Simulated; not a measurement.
# Ru2HoSi2, a composed functional: a self-consistent calculation at fixed positions

Program: an electronic-structure code (development build), plane waves with its own PAW datasets. The cell is a known structure type with other elements put in, at an estimated volume. It was generated, and needn't be a real material.

## Input

Lengths are in Å, energies in eV and positions fractional. Keys for the starting density, mixing and convergence are left out.

```yaml
crystal:
  lattice:
    - [0.0, 4.146734, 0.0]
    - [4.146734, 0.0, 0.0]
    - [2.073367, 2.073367, -4.746923]
  atoms:
    - { symbol: Ru, position: [0.75, 0.25, 0.5] }
    - { symbol: Ru, position: [0.25, 0.75, 0.5] }
    - { symbol: Ho, position: [0.0, 0.0, 0.0] }
    - { symbol: Si, position: [0.375, 0.375, 0.25] }
    - { symbol: Si, position: [0.625, 0.625, 0.75] }
kpoints:
  mp_grid: { grid: [5, 5, 4], shift: [0.5, 0.5, 0.5] }
magnetization:
  spin_polarized: false
scf:
  occupations: { method: methfessel_paxton, width: 0.0359 }
hamiltonian:
  pseudopotentials: { kind: paw }
  xc: { exchange: r2scan, correlation: pbe }
basis:
  ecutwfc: 500
```

## Result

- Free energy: -24388.4796 eV per cell, -4877.6959 eV per atom (its zero depends on the PAW datasets)
- Energy extrapolated to zero smearing: -24388.4786 eV per cell
- Valence electrons: 61
- k-points at the start of the run: 50 (the crystal's symmetry wasn't imposed)
- Spin: not polarised

Electrons near each atom are the smooth valence density's integral over a sphere (radii in Å: Ru 1.40, Ho 1.40, Si 1.40). The spheres may overlap, only waves up to 11 Å⁻¹ are summed, and the values aren't ionic charges.

| Atom | Electrons |
|---|---|
| Ru 1 | 15.49 |
| Ru 2 | 15.49 |
| Ho 3 | 18.86 |
| Si 4 | 4.06 |
| Si 5 | 4.06 |

Long-wave Fourier components of the smooth valence density, as its integral over the cell times exp(-iG·r), in electrons:

| h k l | d, Å | Re | Im |
|---|---|---|---|
| 0 0 1 | 4.747 | -8.94 | 0.00 |
| 0 1 0 | 3.800 | 12.9 | 0.00 |
| 0 1 1 | 3.800 | 12.9 | 0.00 |
| 1 0 0 | 3.800 | 12.9 | 0.00 |
| 1 0 1 | 3.800 | 12.9 | 0.00 |
| 1 1 1 | 2.932 | -3.63 | 0.00 |
| 1 -1 0 | 2.932 | -3.62 | 0.00 |
| 0 1 2 | 2.516 | 12.6 | 0.00 |
| 0 1 -1 | 2.516 | 12.6 | 0.00 |
| 1 0 2 | 2.516 | 12.6 | 0.00 |
| 1 0 -1 | 2.516 | 12.6 | 0.00 |
| 1 1 0 | 2.495 | 27.6 | 0.00 |
| 1 1 2 | 2.495 | 27.6 | 0.00 |
| 1 -1 1 | 2.495 | 27.6 | 0.00 |

This state isn't known to be the ground state.
